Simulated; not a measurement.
# Na2N4P2, r2SCAN: a self-consistent calculation at fixed positions

Program: an electronic-structure code (development build), plane waves with its own PAW datasets. The cell is strained, with displaced atoms. It was generated, and needn't be a real material.

## Input

Lengths are in Å, energies in eV and positions fractional. Keys for the starting density, mixing and convergence are left out.

```yaml
crystal:
  lattice:
    - [-2.657729, 2.657981, 3.514953]
    - [2.583995, -2.537561, 3.376571]
    - [2.564742, 2.444575, -3.429125]
  atoms:
    - { symbol: Na, position: [0.509298, 0.499109, 0.005412] }
    - { symbol: Na, position: [0.259153, 0.758206, 0.517061] }
    - { symbol: "N", position: [0.377172, 0.264995, 0.389383] }
    - { symbol: "N", position: [0.758556, 0.137338, 0.117945] }
    - { symbol: "N", position: [0.876891, 0.010137, 0.628387] }
    - { symbol: "N", position: [0.981361, 0.612409, 0.862921] }
    - { symbol: P, position: [0.004915, 0.005027, 0.013253] }
    - { symbol: P, position: [0.734349, 0.251694, 0.487457] }
kpoints:
  mp_grid: { grid: [4, 5, 5], shift: [0.0, 0.0, 0.0] }
magnetization:
  spin_polarized: false
scf:
  occupations: { method: fermi_dirac }
  lower_state_search: "off"
hamiltonian:
  pseudopotentials: { kind: paw }
  xc: r2scan
basis:
  ecutwfc: 500
```

## Result

- Free energy: -6040.5970 eV per cell, -755.0746 eV per atom (its zero depends on the PAW datasets)
- Energy extrapolated to zero smearing: -6040.5970 eV per cell
- Valence electrons: 48
- k-points at the start of the run: 51
- Spin: not polarised

Electrons near each atom are the smooth valence density's integral over a sphere (radii in Å: Na 1.40, N 1.02, P 1.39). The spheres may overlap, only waves up to 11 Å⁻¹ are summed, and the values aren't ionic charges.

| Atom | Electrons |
|---|---|
| Na 1 | 8.41 |
| Na 2 | 8.40 |
| N 3 | 5.28 |
| N 4 | 5.26 |
| N 5 | 5.26 |
| N 6 | 5.31 |
| P 7 | 7.15 |
| P 8 | 7.28 |

Long-wave Fourier components of the smooth valence density, as the integral over the cell of the density times exp(-iG·r), in electrons:

| h k l | d, Å | Re | Im |
|---|---|---|---|
| 1 0 0 | 4.165 | -1.04 | 0.29 |
| 1 0 -1 | 4.162 | -0.47 | 1.64 |
| 0 1 0 | 4.083 | -1.19 | -0.17 |
| 0 1 -1 | 4.033 | -0.27 | -1.30 |
| 1 -1 0 | 3.688 | 0.11 | -0.43 |
| 0 0 1 | 3.558 | -0.25 | 0.88 |
| 1 1 -1 | 3.444 | -0.07 | -0.17 |
| 1 -1 -1 | 2.573 | 7.91 | 0.71 |
| 2 0 -1 | 2.567 | 14.5 | -8.59 |
| 1 -1 1 | 2.549 | 8.26 | -1.27 |
| 1 1 0 | 2.487 | 14.2 | 6.75 |
| 0 2 -1 | 2.470 | 13.3 | -8.60 |
| 1 1 -2 | 2.463 | 14.2 | 9.79 |
| 2 -1 -1 | 2.230 | -3.72 | -10.6 |

This state isn't known to be the ground state.
